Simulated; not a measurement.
# AgCrSe2, PBE with spin-orbit coupling: a self-consistent calculation at fixed positions

Program: an electronic-structure code (development build), plane waves with its own PAW datasets. The cell is strained, with displaced atoms. It was generated, and needn't be a real material.

## Input

Lengths are in Å, energies in eV and positions fractional. Keys for the starting density, mixing and convergence are left out.

```yaml
crystal:
  lattice:
    - [1.833775, 3.133098, 0.079443]
    - [-1.830594, 3.131261, 0.03475]
    - [-1.746771, 1.168357, 7.064595]
  atoms:
    - { symbol: Ag, position: [0.245379, 0.688132, 0.441799] }
    - { symbol: Cr, position: [0.992414, 0.994389, 0.006956], spin: 3, spin_axis: [-0.69916, 0.41044, 0.58541] }
    - { symbol: Se, position: [0.257002, 0.399798, 0.795298] }
    - { symbol: Se, position: [0.745528, 0.46938, 0.220509] }
kpoints:
  mp_grid: { grid: [6, 6, 3], shift: [0.0, 0.0, 0.5] }
magnetization:
  noncollinear: true
  spin_orbit: true
scf:
  occupations: { method: gaussian, width: 0.1139 }
hamiltonian:
  pseudopotentials: { kind: paw_fr }
  xc: pbe
basis:
  ecutwfc: 420
```

## Result

- Free energy: -21910.0175 eV per cell, -5477.5044 eV per atom (its zero depends on the PAW datasets)
- Energy extrapolated to zero smearing: -21910.0152 eV per cell
- Valence electrons: 65
- k-points at the start of the run: 108
- Spin: spinor wavefunctions
- Total spin moment of the cell: about (-0.3, -0.6, 2.9) μB

Electrons near each atom are the smooth valence density's integral over a sphere (radii in Å: Ag 1.40, Cr 1.40, Se 1.40). The spheres may overlap, only waves up to 11 Å⁻¹ are summed, and the values aren't ionic charges. The spin moments are the program's own, under a smooth weight round each atom that overlaps its neighbours', so an atom can show some of a neighbour's spin and they needn't add up to the total.

| Atom | Electrons | Spin moment (x, y, z), μB |
|---|---|---|
| Ag 1 | 18.16 | 0.00, 0.00, 0.00 |
| Cr 2 | 13.25 | -0.30, -0.56, 2.63 |
| Se 3 | 15.12 | 0.01, 0.01, -0.04 |
| Se 4 | 15.29 | 0.00, 0.00, -0.01 |

Long-wave Fourier components of the smooth valence density, as its integral over the cell times exp(-iG·r), in electrons:

| h k l | d, Å | Re | Im |
|---|---|---|---|
| 0 0 1 | 7.063 | 3.37 | -7.11 |
| 0 0 2 | 3.531 | -0.61 | 10.6 |
| 1 0 0 | 3.146 | 9.19 | -12.5 |
| 0 1 1 | 3.126 | 18.1 | -9.65 |
| 1 1 0 | 3.081 | 17.5 | 4.41 |
| 1 1 1 | 3.032 | -20.1 | -16.2 |
| 0 1 0 | 3.032 | -15.0 | 3.52 |
| 1 0 -1 | 2.998 | -7.82 | 11.9 |
| 1 0 1 | 2.763 | 24.1 | 9.84 |
| 0 1 2 | 2.712 | 16.9 | 10.6 |
| 1 1 -1 | 2.654 | 13.4 | 8.46 |
| 1 1 2 | 2.562 | 7.64 | 8.42 |
| 0 1 -1 | 2.537 | 0.92 | -14.2 |
| 1 0 -2 | 2.489 | -6.92 | -7.87 |

This state isn't known to be the ground state.
